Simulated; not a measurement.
# Ba3Ho4O8S, r2SCAN: a self-consistent calculation at fixed positions

Program: an electronic-structure code (development build), plane waves with its own PAW datasets. The cell is a crystal's, with a point defect. It was generated, and needn't be a real material.

## Input

Lengths are in Å, energies in eV and positions fractional. Keys for the starting density, mixing and convergence are left out.

```yaml
crystal:
  lattice:
    - [6.182556, 0.049398, -0.048326]
    - [-3.048498, 5.314315, 0.003202]
    - [-0.094924, -3.592598, 8.65357]
  atoms:
    - { symbol: Ba, position: [0.028191, 0.016459, 0.996053] }
    - { symbol: Ba, position: [0.163391, 0.308007, 0.484409] }
    - { symbol: Ba, position: [0.585852, 0.171345, 0.735533] }
    - { symbol: Ho, position: [0.430844, 0.839098, 0.274259] }
    - { symbol: Ho, position: [0.838133, 0.710625, 0.58572] }
    - { symbol: Ho, position: [0.734349, 0.472042, 0.224755] }
    - { symbol: Ho, position: [0.299544, 0.615299, 0.889025] }
    - { symbol: O, position: [0.127543, 0.127734, 0.767868] }
    - { symbol: O, position: [0.624229, 0.779214, 0.762627] }
    - { symbol: O, position: [0.995774, 0.619944, 0.755908] }
    - { symbol: S, position: [0.149631, 0.738719, 0.431333] }
    - { symbol: O, position: [0.678124, 0.855292, 0.436677] }
    - { symbol: O, position: [0.581145, 0.265547, 0.42008] }
    - { symbol: O, position: [0.013343, 0.401813, 0.050906] }
    - { symbol: O, position: [0.624562, 0.644836, 0.060798] }
    - { symbol: O, position: [0.413214, 0.02841, 0.059055] }
kpoints:
  mp_grid: { grid: [4, 4, 2], shift: [0.5, 0.0, 0.5] }
magnetization:
  spin_polarized: false
scf:
  occupations: { method: fermi_dirac }
  lower_state_search: standard
hamiltonian:
  pseudopotentials: { kind: paw }
  xc: r2scan
basis:
  ecutwfc: 500
```

## Result

- Free energy: -68683.6778 eV per cell, -4292.7299 eV per atom (its zero depends on the PAW datasets)
- Energy extrapolated to zero smearing: -68683.0023 eV per cell
- Valence electrons: 168
- k-points at the start of the run: 16
- Spin: not polarised

Electrons near each atom are the smooth valence density's integral over a sphere (radii in Å: Ba 1.40, Ho 1.40, O 0.95, S 1.32). The spheres may overlap, only waves up to 11 Å⁻¹ are summed, and the values aren't ionic charges.

| Atom | Electrons |
|---|---|
| Ba 1 | 7.58 |
| Ba 2 | 7.37 |
| Ba 3 | 7.37 |
| Ho 4 | 19.22 |
| Ho 5 | 19.22 |
| Ho 6 | 18.87 |
| Ho 7 | 18.90 |
| O 8 | 5.64 |
| O 9 | 5.67 |
| O 10 | 5.69 |
| S 11 | 5.84 |
| O 12 | 5.69 |
| O 13 | 5.68 |
| O 14 | 5.62 |
| O 15 | 5.59 |
| O 16 | 5.67 |

Long-wave Fourier components of the smooth valence density, as its integral over the cell times exp(-iG·r), in electrons:

| h k l | d, Å | Re | Im |
|---|---|---|---|
| 0 0 1 | 8.639 | 0.13 | -4.02 |
| 1 0 0 | 5.256 | -11.6 | 9.61 |
| 0 1 -1 | 5.237 | -2.94 | -7.16 |
| 1 -1 0 | 5.215 | -7.81 | -4.54 |
| 1 0 -1 | 5.005 | -15.5 | -42.7 |
| 0 1 0 | 4.923 | -16.8 | 36.6 |
| 1 -1 1 | 4.900 | -19.2 | 35.4 |
| 0 0 2 | 4.319 | -9.02 | 5.23 |
| 0 1 -2 | 4.135 | 6.17 | -6.67 |
| 1 -1 -1 | 4.128 | 0.38 | -2.63 |
| 1 0 1 | 4.107 | 6.34 | 1.32 |
| 1 0 -2 | 3.768 | -11.6 | 5.49 |
| 0 1 1 | 3.705 | -10.9 | -4.81 |
| 1 -1 2 | 3.693 | -8.82 | -8.16 |

This state isn't known to be the ground state.
